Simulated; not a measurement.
# Cs4Se4Zn2, r2SCAN with spin-orbit coupling: a self-consistent calculation at fixed positions

Program: an electronic-structure code (development build), plane waves with its own PAW datasets. The cell is a known structure type with other elements put in, then strained and with its atoms displaced. It was generated, and needn't be a real material.

## Input

Lengths are in Å, energies in eV and positions fractional. Keys for the starting density, mixing and convergence are left out.

```yaml
crystal:
  lattice:
    - [-0.191676, -0.033646, 6.672006]
    - [7.405137, -0.085233, -0.213285]
    - [3.719947, 6.674741, -3.477109]
  atoms:
    - { symbol: Cs, position: [0.137327, 0.198587, 0.284273] }
    - { symbol: Cs, position: [0.853494, 0.79246, 0.700326] }
    - { symbol: Cs, position: [0.325297, 0.481193, 0.695319] }
    - { symbol: Cs, position: [0.643565, 0.518629, 0.285632] }
    - { symbol: Se, position: [0.910236, 0.296901, 0.801264] }
    - { symbol: Se, position: [0.110701, 0.68475, 0.226447] }
    - { symbol: Se, position: [0.590363, 0.100041, 0.210244] }
    - { symbol: Se, position: [0.386212, 0.915981, 0.789868] }
    - { symbol: Zn, position: [0.216179, 0.001505, 0.991697] }
    - { symbol: Zn, position: [0.750926, 0.009542, 0.999497] }
kpoints:
  mp_grid: { grid: [3, 3, 3], shift: [0.5, 0.0, 0.5] }
magnetization:
  noncollinear: true
  spin_orbit: true
scf:
  occupations: { method: methfessel_paxton, width: 0.0807 }
hamiltonian:
  pseudopotentials: { kind: paw_fr }
  xc: r2scan
basis:
  ecutwfc: 500
```

## Result

- Free energy: -51249.7247 eV per cell, -5124.9725 eV per atom (its zero depends on the PAW datasets)
- Energy extrapolated to zero smearing: -51249.7247 eV per cell
- Valence electrons: 124
- k-points at the start of the run: 14
- Spin: spinor wavefunctions, with every site's spin moment under 0.01 μB

Electrons near each atom are the smooth valence density's integral over a sphere (radii in Å: Cs 1.40, Se 1.40, Zn 1.40). The spheres may overlap, only waves up to 11 Å⁻¹ are summed, and the values aren't ionic charges.

| Atom | Electrons |
|---|---|
| Cs 1 | 6.71 |
| Cs 2 | 6.70 |
| Cs 3 | 6.73 |
| Cs 4 | 6.71 |
| Se 5 | 15.13 |
| Se 6 | 15.06 |
| Se 7 | 15.04 |
| Se 8 | 15.05 |
| Zn 9 | 11.11 |
| Zn 10 | 11.02 |

Long-wave Fourier components of the smooth valence density, as its integral over the cell times exp(-iG·r), in electrons:

| h k l | d, Å | Re | Im |
|---|---|---|---|
| 0 0 1 | 6.699 | 28.7 | -0.48 |
| 0 1 0 | 6.540 | 26.7 | -2.48 |
| 0 1 1 | 6.410 | 28.4 | -1.10 |
| 1 0 -1 | 5.993 | 0.43 | -1.53 |
| 1 0 0 | 5.940 | 3.64 | -3.49 |
| 1 -1 -1 | 5.098 | 1.87 | -0.73 |
| 1 1 0 | 4.814 | -0.62 | 0.05 |
| 1 -1 0 | 4.072 | -30.5 | 0.28 |
| 1 -1 -2 | 4.042 | 33.2 | 4.79 |
| 1 1 -1 | 3.954 | -30.0 | -1.92 |
| 1 1 1 | 3.866 | 34.4 | -3.62 |
| 0 1 -1 | 3.864 | 21.5 | -5.96 |
| 0 1 2 | 3.783 | 20.5 | 0.58 |
| 1 0 -2 | 3.729 | -0.01 | -0.02 |

This state isn't known to be the ground state.
